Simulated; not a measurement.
# Tb4Pt8, PBE +U: a self-consistent calculation at fixed positions

Program: an electronic-structure code (development build), plane waves with its own PAW datasets. The cell matches entry 1537898 of the Crystallography Open Database, at 0.998 times its volume per atom.

## Input

Lengths are in Å, energies in eV and positions fractional. Keys for the starting density, mixing and convergence are left out.

```yaml
crystal:
  lattice:
    - [3.80635407, 3.80635407, 7.61270813]
    - [-3.80635407, 3.80635407, 0.0]
    - [3.80635407, 3.80635407, 0.0]
  atoms:
    - { symbol: Tb, position: [0.0, 0.0, 0.0], spin: 6.0 }
    - { symbol: Tb, position: [0.5, 0.5, 0.0], spin: 6.0 }
    - { symbol: Tb, position: [0.25, 0.0, 0.25], spin: 6.0 }
    - { symbol: Tb, position: [0.75, 0.5, 0.25], spin: 6.0 }
    - { symbol: Pt, position: [0.125, 0.5, 0.625] }
    - { symbol: Pt, position: [0.625, 0.0, 0.625] }
    - { symbol: Pt, position: [0.375, 0.75, 0.625] }
    - { symbol: Pt, position: [0.875, 0.25, 0.625] }
    - { symbol: Pt, position: [0.125, 0.5, 0.125] }
    - { symbol: Pt, position: [0.625, 0.0, 0.125] }
    - { symbol: Pt, position: [0.375, 0.25, 0.625] }
    - { symbol: Pt, position: [0.875, 0.75, 0.625] }
kpoints:
  mp_grid: { grid: [3, 4, 4], shift: [0.5, 0.0, 0.0] }
magnetization:
  spin_polarized: true
scf:
  occupations: { method: cold, width: 0.1517 }
hamiltonian:
  pseudopotentials: { kind: paw }
  xc: pbe
  hubbard: { projectors: atomic, sites: [{ species: Tb, l: f, u_eff: 7.39 }] }
basis:
  ecutwfc: 420
```

## Result

- Free energy: -139970.1328 eV per cell, -11664.1777 eV per atom (its zero depends on the PAW datasets)
- Energy extrapolated to zero smearing: -139970.1382 eV per cell
- Valence electrons: 220
- k-points at the start of the run: 21
- Spin: collinear

Electrons near each atom are the smooth valence density's integral over a sphere (radii in Å: Tb 1.40, Pt 1.40). The spheres may overlap, only waves up to 11 Å⁻¹ are summed, and the values aren't ionic charges. The spin moments are the program's own, from other spheres that don't overlap.

| Atom | Electrons | Spin moment, μB |
|---|---|---|
| Tb 1 | 16.74 | 6.13 |
| Tb 2 | 16.74 | 6.13 |
| Tb 3 | 16.74 | 6.13 |
| Tb 4 | 16.74 | 6.13 |
| Pt 5 | 17.17 | -0.04 |
| Pt 6 | 17.17 | -0.04 |
| Pt 7 | 17.17 | -0.04 |
| Pt 8 | 17.17 | -0.04 |
| Pt 9 | 17.17 | -0.04 |
| Pt 10 | 17.17 | -0.04 |
| Pt 11 | 17.17 | -0.04 |
| Pt 12 | 17.17 | -0.04 |

Long-wave Fourier components of the smooth valence density, as its integral over the cell times exp(-iG·r), in electrons:

| h k l | d, Å | Re | Im |
|---|---|---|---|
| 0 0 1 | 4.395 | -10.9 | 10.9 |
| 1 1 0 | 4.395 | -10.9 | 10.9 |
| 1 -1 0 | 4.395 | -10.9 | 10.9 |
| 2 0 1 | 4.395 | -10.8 | -10.8 |
| 0 2 0 | 2.692 | 41.6 | 0.00 |
| 2 0 2 | 2.692 | 41.6 | 0.00 |
| 1 1 -1 | 2.692 | 41.6 | 0.00 |
| 1 -1 -1 | 2.692 | 41.6 | 0.00 |
| 3 1 1 | 2.692 | 41.6 | 0.00 |
| 3 -1 1 | 2.692 | 41.6 | 0.00 |
| 0 2 1 | 2.295 | 40.4 | -40.4 |
| 0 2 -1 | 2.295 | 40.4 | 40.4 |
| 1 1 2 | 2.295 | 40.4 | 40.4 |
| 1 -1 2 | 2.295 | 40.4 | 40.4 |

This state isn't known to be the ground state. An open f shell has many self-consistent states, and a run often ends in a higher one.
